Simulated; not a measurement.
# Cl4S4Hg6, r2SCAN: a self-consistent calculation at fixed positions

Program: an electronic-structure code (development build), plane waves with its own PAW datasets. The cell is a crystal's, with a point defect. It was generated, and needn't be a real material.

## Input

Lengths are in Å, energies in eV and positions fractional. Keys for the starting density, mixing and convergence are left out.

```yaml
crystal:
  lattice:
    - [-4.496861, 4.486975, 4.79171]
    - [4.341323, -4.358235, 4.507432]
    - [4.442556, 4.30393, -4.662971]
  atoms:
    - { symbol: Cl, position: [0.041842, 0.038745, 0.041764] }
    - { symbol: Cl, position: [0.499937, 0.001665, 0.462687] }
    - { symbol: Cl, position: [0.461292, 0.50211, 0.003808] }
    - { symbol: S, position: [0.001403, 0.45118, 0.502771] }
    - { symbol: S, position: [0.545115, 0.53882, 0.539574] }
    - { symbol: Cl, position: [0.490857, 0.991809, 0.960368] }
    - { symbol: S, position: [0.958332, 0.499302, 0.995637] }
    - { symbol: S, position: [0.997298, 0.965696, 0.49221] }
    - { symbol: Hg, position: [0.244793, 0.545442, 0.290813] }
    - { symbol: Hg, position: [0.74805, 0.948659, 0.203944] }
    - { symbol: Hg, position: [0.299738, 0.254431, 0.555775] }
    - { symbol: Hg, position: [0.204153, 0.752543, 0.955496] }
    - { symbol: Hg, position: [0.547594, 0.30018, 0.244698] }
    - { symbol: Hg, position: [0.950484, 0.201792, 0.750481] }
kpoints:
  mp_grid: { grid: [3, 3, 3], shift: [0.5, 0.0, 0.0] }
magnetization:
  spin_polarized: false
scf:
  occupations: { method: cold, width: 0.0652 }
hamiltonian:
  pseudopotentials: { kind: paw }
  xc: r2scan
basis:
  ecutwfc: 500
```

## Result

- Free energy: -90928.6443 eV per cell, -6494.9032 eV per atom (its zero depends on the PAW datasets)
- Energy extrapolated to zero smearing: -90928.6443 eV per cell
- Valence electrons: 172
- k-points at the start of the run: 14
- Spin: not polarised

Electrons near each atom are the smooth valence density's integral over a sphere (radii in Å: Cl 1.28, S 1.32, Hg 1.40). The spheres may overlap, only waves up to 11 Å⁻¹ are summed, and the values aren't ionic charges.

| Atom | Electrons |
|---|---|
| Cl 1 | 6.18 |
| Cl 2 | 6.18 |
| Cl 3 | 6.20 |
| S 4 | 5.13 |
| S 5 | 5.29 |
| Cl 6 | 6.33 |
| S 7 | 5.37 |
| S 8 | 5.40 |
| Hg 9 | 18.58 |
| Hg 10 | 18.59 |
| Hg 11 | 18.49 |
| Hg 12 | 18.48 |
| Hg 13 | 18.57 |
| Hg 14 | 18.61 |

Long-wave Fourier components of the smooth valence density, as the integral over the cell of the density times exp(-iG·r), in electrons:

| h k l | d, Å | Re | Im |
|---|---|---|---|
| 1 0 -1 | 6.493 | -0.77 | -24.6 |
| 1 0 0 | 6.476 | -1.80 | -23.9 |
| 0 1 -1 | 6.297 | -1.93 | 23.5 |
| 0 1 0 | 6.276 | 1.16 | -23.5 |
| 1 -1 0 | 6.247 | 0.20 | 23.7 |
| 0 0 1 | 6.175 | 3.18 | -23.4 |
| 1 1 -1 | 4.646 | -23.6 | -0.13 |
| 1 -1 1 | 4.394 | -23.5 | -0.57 |
| 1 -1 -1 | 4.390 | -23.8 | -0.48 |
| 2 0 -1 | 3.810 | 18.9 | -32.0 |
| 1 1 -2 | 3.720 | -15.9 | -33.2 |
| 1 1 0 | 3.705 | 14.8 | 31.8 |
| 2 -1 -1 | 3.690 | -16.1 | 32.2 |
| 2 -1 0 | 3.688 | -13.8 | 33.5 |

This state isn't known to be the ground state.
